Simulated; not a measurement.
# Li3TaHg2, r2SCAN: a self-consistent calculation at fixed positions

Program: an electronic-structure code (development build), plane waves with its own PAW datasets. The cell is a known structure type with other elements put in, at an estimated volume. It was generated, and needn't be a real material.

## Input

Lengths are in Å, energies in eV and positions fractional. Keys for the starting density, mixing and convergence are left out.

```yaml
crystal:
  lattice:
    - [2.147574, 3.719705, 0.0]
    - [-2.147574, 3.719705, 0.0]
    - [0.0, 0.0, 6.841486]
  atoms:
    - { symbol: Li, position: [0.3333, 0.3334, 0.641] }
    - { symbol: Li, position: [0.6667, 0.6666, 0.359] }
    - { symbol: Li, position: [0.0, 0.0, 0.5] }
    - { symbol: Ta, position: [0.0, 0.0, 0.0] }
    - { symbol: Hg, position: [0.3333, 0.3334, 0.25062] }
    - { symbol: Hg, position: [0.6667, 0.6666, 0.74938] }
kpoints:
  mp_grid: { grid: [5, 5, 3], shift: [0.0, 0.0, 0.0] }
magnetization:
  spin_polarized: false
scf:
  occupations: { method: fermi_dirac, width: 0.0118 }
  lower_state_search: "off"
hamiltonian:
  pseudopotentials: { kind: paw }
  xc: r2scan
basis:
  ecutwfc: 500
```

## Result

- Free energy: -38213.8145 eV per cell, -6368.9691 eV per atom (its zero depends on the PAW datasets)
- Energy extrapolated to zero smearing: -38213.8135 eV per cell
- Valence electrons: 62
- k-points at the start of the run: 24
- Spin: not polarised

Electrons near each atom are the smooth valence density's integral over a sphere (radii in Å: Li 1.40, Ta 1.40, Hg 1.40). The spheres may overlap, only waves up to 11 Å⁻¹ are summed, and the values aren't ionic charges.

| Atom | Electrons |
|---|---|
| Li 1 | 2.97 |
| Li 2 | 2.97 |
| Li 3 | 2.71 |
| Ta 4 | 10.71 |
| Hg 5 | 18.74 |
| Hg 6 | 18.74 |

Long-wave Fourier components of the smooth valence density, as its integral over the cell times exp(-iG·r), in electrons:

| h k l | d, Å | Re | Im |
|---|---|---|---|
| 0 0 1 | 6.841 | 5.04 | 0.00 |
| 0 1 0 | 3.720 | -6.58 | 0.00 |
| 1 0 0 | 3.720 | -6.57 | 0.00 |
| 1 1 0 | 3.720 | -6.57 | 0.00 |
| 0 0 2 | 3.421 | -19.1 | 0.00 |
| 0 1 1 | 3.268 | -14.1 | 0.00 |
| 0 1 -1 | 3.268 | 26.9 | 0.00 |
| 1 0 1 | 3.268 | -14.1 | 0.00 |
| 1 0 -1 | 3.268 | 26.9 | 0.00 |
| 1 1 1 | 3.268 | 26.9 | 0.00 |
| 1 1 -1 | 3.268 | -14.1 | 0.00 |
| 0 1 2 | 2.518 | 14.9 | 0.00 |
| 0 1 -2 | 2.518 | 20.2 | 0.00 |
| 1 0 2 | 2.518 | 14.9 | 0.00 |

This state isn't known to be the ground state.
